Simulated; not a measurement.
# RbF3V, r2SCAN: a self-consistent calculation at fixed positions

Program: an electronic-structure code (development build), plane waves with its own PAW datasets. The cell is strained, with displaced atoms. It was generated, and needn't be a real material.

## Input

Lengths are in Å, energies in eV and positions fractional. Keys for the starting density, mixing and convergence are left out.

```yaml
crystal:
  lattice:
    - [4.051884, 0.001152, -0.053849]
    - [0.001152, 4.177206, -0.031083]
    - [-0.053849, -0.031083, 4.095433]
  atoms:
    - { symbol: Rb, position: [0.009942, 0.996684, 0.970257] }
    - { symbol: F, position: [0.533254, 0.48135, 0.033308] }
    - { symbol: F, position: [0.015481, 0.504232, 0.564858] }
    - { symbol: F, position: [0.501382, 0.018724, 0.519781] }
    - { symbol: V, position: [0.484413, 0.473044, 0.499883] }
kpoints:
  mp_grid: { grid: [5, 4, 5], shift: [0.5, 0.0, 0.0] }
magnetization:
  spin_polarized: true
scf:
  occupations: { method: fermi_dirac }
hamiltonian:
  pseudopotentials: { kind: paw }
  xc: r2scan
basis:
  ecutwfc: 500
```

## Result

- Free energy: -8630.4538 eV per cell, -1726.0908 eV per atom (its zero depends on the PAW datasets)
- Energy extrapolated to zero smearing: -8630.4538 eV per cell
- Valence electrons: 43
- k-points at the start of the run: 51
- Spin: collinear
- Total spin moment of the cell: about 3.0 μB

Electrons near each atom are the smooth valence density's integral over a sphere (radii in Å: Rb 1.40, F 0.96, V 1.40). The spheres may overlap, only waves up to 11 Å⁻¹ are summed, and the values aren't ionic charges. The spin moments are the program's own, from other spheres that don't overlap.

| Atom | Electrons | Spin moment, μB |
|---|---|---|
| Rb 1 | 7.52 | 0.00 |
| F 2 | 6.79 | 0.04 |
| F 3 | 6.80 | 0.04 |
| F 4 | 6.79 | 0.04 |
| V 5 | 12.64 | 2.09 |

Long-wave Fourier components of the smooth valence density, as its integral over the cell times exp(-iG·r), in electrons:

| h k l | d, Å | Re | Im |
|---|---|---|---|
| 0 1 0 | 4.177 | -10.3 | -2.88 |
| 0 0 1 | 4.094 | -10.1 | 3.00 |
| 1 0 0 | 4.051 | -10.3 | -0.59 |
| 0 1 -1 | 2.946 | 6.63 | 0.97 |
| 1 0 -1 | 2.918 | 6.91 | -1.23 |
| 1 1 0 | 2.908 | 6.55 | 2.89 |
| 1 -1 0 | 2.908 | 6.53 | -2.88 |
| 0 1 1 | 2.902 | 6.25 | 1.75 |
| 1 0 1 | 2.842 | 7.62 | 5.38 |
| 1 1 -1 | 2.405 | 10.1 | -0.66 |
| 1 -1 -1 | 2.380 | 9.53 | 1.88 |
| 1 -1 1 | 2.361 | 8.77 | -3.88 |
| 1 1 1 | 2.339 | 9.09 | -6.40 |
| 0 2 0 | 2.088 | 20.3 | 1.88 |

This state isn't known to be the ground state.
